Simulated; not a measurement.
# SrAs2Ag4, PBE0: a self-consistent calculation at fixed positions

Program: an electronic-structure code (development build), plane waves with its own PAW datasets. The cell is a known structure type with other elements put in, then strained and with its atoms displaced. It was generated, and needn't be a real material.

## Input

Lengths are in Å, energies in eV and positions fractional. Keys for the starting density, mixing and convergence are left out.

```yaml
crystal:
  lattice:
    - [2.246552, 3.936386, -0.008311]
    - [-2.127568, 3.867691, -0.031839]
    - [0.0041, -2.644473, 8.483755]
  atoms:
    - { symbol: Sr, position: [0.026394, 0.01175, 0.001037] }
    - { symbol: As, position: [0.248961, 0.246093, 0.747243] }
    - { symbol: As, position: [0.727931, 0.776088, 0.262123] }
    - { symbol: Ag, position: [0.127237, 0.175337, 0.436769] }
    - { symbol: Ag, position: [0.876833, 0.850469, 0.576667] }
    - { symbol: Ag, position: [0.429408, 0.419809, 0.312857] }
    - { symbol: Ag, position: [0.548076, 0.581533, 0.680671] }
kpoints:
  mp_grid: { grid: [3, 3, 1], shift: [0, 0, 0] }
magnetization:
  spin_polarized: false
scf:
  occupations: { method: cold, width: 0.0339 }
hamiltonian:
  pseudopotentials: { kind: paw }
  xc: pbe0
basis:
  ecutwfc: 420
```

## Result

The hybrid ran on the mesh above. Its free energy and density were then corrected to a 5×5×2 mesh, by adding the change that a PBE run showed between the two meshes.

- Free energy: -43635.5672 eV per cell, -6233.6525 eV per atom (its zero depends on the PAW datasets)
- Valence electrons: 116
- k-points at the start of the run: 5
- Spin: not polarised

Electrons near each atom are the smooth valence density's integral over a sphere (radii in Å: Sr 1.40, As 1.40, Ag 1.40). The spheres may overlap, only waves up to 11 Å⁻¹ are summed, and the values aren't ionic charges.

| Atom | Electrons |
|---|---|
| Sr 1 | 7.96 |
| As 2 | 14.17 |
| As 3 | 14.19 |
| Ag 4 | 18.20 |
| Ag 5 | 18.23 |
| Ag 6 | 18.28 |
| Ag 7 | 18.27 |

Long-wave Fourier components of the smooth valence density, as its integral over the cell times exp(-iG·r), in electrons:

| h k l | d, Å | Re | Im |
|---|---|---|---|
| 0 0 1 | 8.470 | -39.5 | 1.06 |
| 0 0 2 | 4.235 | -18.9 | -1.15 |
| 1 1 -1 | 3.861 | -3.71 | -3.62 |
| 1 0 0 | 3.824 | -2.26 | -3.28 |
| 1 1 0 | 3.718 | -5.70 | 0.42 |
| 0 1 0 | 3.716 | -2.35 | -1.69 |
| 1 0 -1 | 3.694 | -6.26 | -2.48 |
| 0 1 -1 | 3.624 | 2.66 | 0.09 |
| 1 1 -2 | 3.340 | 5.89 | 0.51 |
| 1 0 1 | 3.309 | 2.20 | 1.54 |
| 0 1 1 | 3.218 | 1.16 | 0.22 |
| 1 1 1 | 3.079 | 12.4 | 0.52 |
| 1 0 -2 | 3.070 | 14.6 | -0.21 |
| 0 1 -2 | 3.046 | 2.17 | -0.57 |

This state isn't known to be the ground state.
